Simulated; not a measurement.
# Cs2InAgCl6, LDA with spin-orbit coupling: a self-consistent calculation at fixed positions

Program: an electronic-structure code (development build), plane waves with its own PAW datasets. The cell matches entry 1546186 of the Crystallography Open Database, at 1.008 times its volume per atom.

## Input

Lengths are in Å, energies in eV and positions fractional. Keys for the starting density, mixing and convergence are left out.

```yaml
crystal:
  lattice:
    - [0.0, 5.248912, 5.248912]
    - [5.248912, 0.0, 5.248912]
    - [5.248912, 5.248912, 0.0]
  atoms:
    - { symbol: Cs, position: [0.25, 0.25, 0.25] }
    - { symbol: Cs, position: [0.75, 0.75, 0.75] }
    - { symbol: In, position: [0.0, 0.0, 0.0] }
    - { symbol: Ag, position: [0.5, 0.5, 0.5] }
    - { symbol: Cl, position: [0.76021, 0.23979, 0.23979] }
    - { symbol: Cl, position: [0.23979, 0.76021, 0.23979] }
    - { symbol: Cl, position: [0.23979, 0.76021, 0.76021] }
    - { symbol: Cl, position: [0.76021, 0.23979, 0.76021] }
    - { symbol: Cl, position: [0.23979, 0.23979, 0.76021] }
    - { symbol: Cl, position: [0.76021, 0.76021, 0.23979] }
kpoints:
  mp_grid: { grid: [3, 3, 3], shift: [0.0, 0.0, 0.0] }
magnetization:
  noncollinear: true
  spin_orbit: true
scf:
  occupations: { method: fermi_dirac, width: 0.0944 }
hamiltonian:
  pseudopotentials: { kind: paw_fr }
  xc: lda
basis:
  ecutwfc: 420
```

## Result

- Free energy: -30215.5998 eV per cell, -3021.5600 eV per atom (its zero depends on the PAW datasets)
- Energy extrapolated to zero smearing: -30215.5988 eV per cell
- Valence electrons: 92
- k-points at the start of the run: 4
- Spin: spinor wavefunctions, with every site's spin moment under 0.01 μB

Electrons near each atom are the smooth valence density's integral over a sphere (radii in Å: Cs 1.40, In 1.40, Ag 1.40, Cl 1.28). The spheres may overlap, only waves up to 11 Å⁻¹ are summed, and the values aren't ionic charges.

| Atom | Electrons |
|---|---|
| Cs 1 | 6.66 |
| Cs 2 | 6.66 |
| In 3 | 11.45 |
| Ag 4 | 17.85 |
| Cl 5 | 6.18 |
| Cl 6 | 6.18 |
| Cl 7 | 6.18 |
| Cl 8 | 6.18 |
| Cl 9 | 6.18 |
| Cl 10 | 6.18 |

Long-wave Fourier components of the smooth valence density, as its integral over the cell times exp(-iG·r), in electrons:

| h k l | d, Å | Re | Im |
|---|---|---|---|
| 0 0 1 | 6.061 | -3.69 | 0.00 |
| 0 1 0 | 6.061 | -3.69 | 0.00 |
| 1 0 0 | 6.061 | -3.69 | 0.00 |
| 1 1 1 | 6.061 | -3.69 | 0.00 |
| 0 1 1 | 5.249 | 26.0 | 0.00 |
| 1 0 1 | 5.249 | 26.0 | 0.00 |
| 1 1 0 | 5.249 | 26.0 | 0.00 |
| 1 2 1 | 3.712 | 22.6 | 0.00 |
| 2 1 1 | 3.712 | 22.6 | 0.00 |
| 0 1 -1 | 3.712 | 22.6 | 0.00 |
| 1 0 -1 | 3.712 | 22.6 | 0.00 |
| 1 1 2 | 3.712 | 22.6 | 0.00 |
| 1 -1 0 | 3.712 | 22.6 | 0.00 |
| 0 1 2 | 3.165 | -5.79 | 0.00 |

This state isn't known to be the ground state.
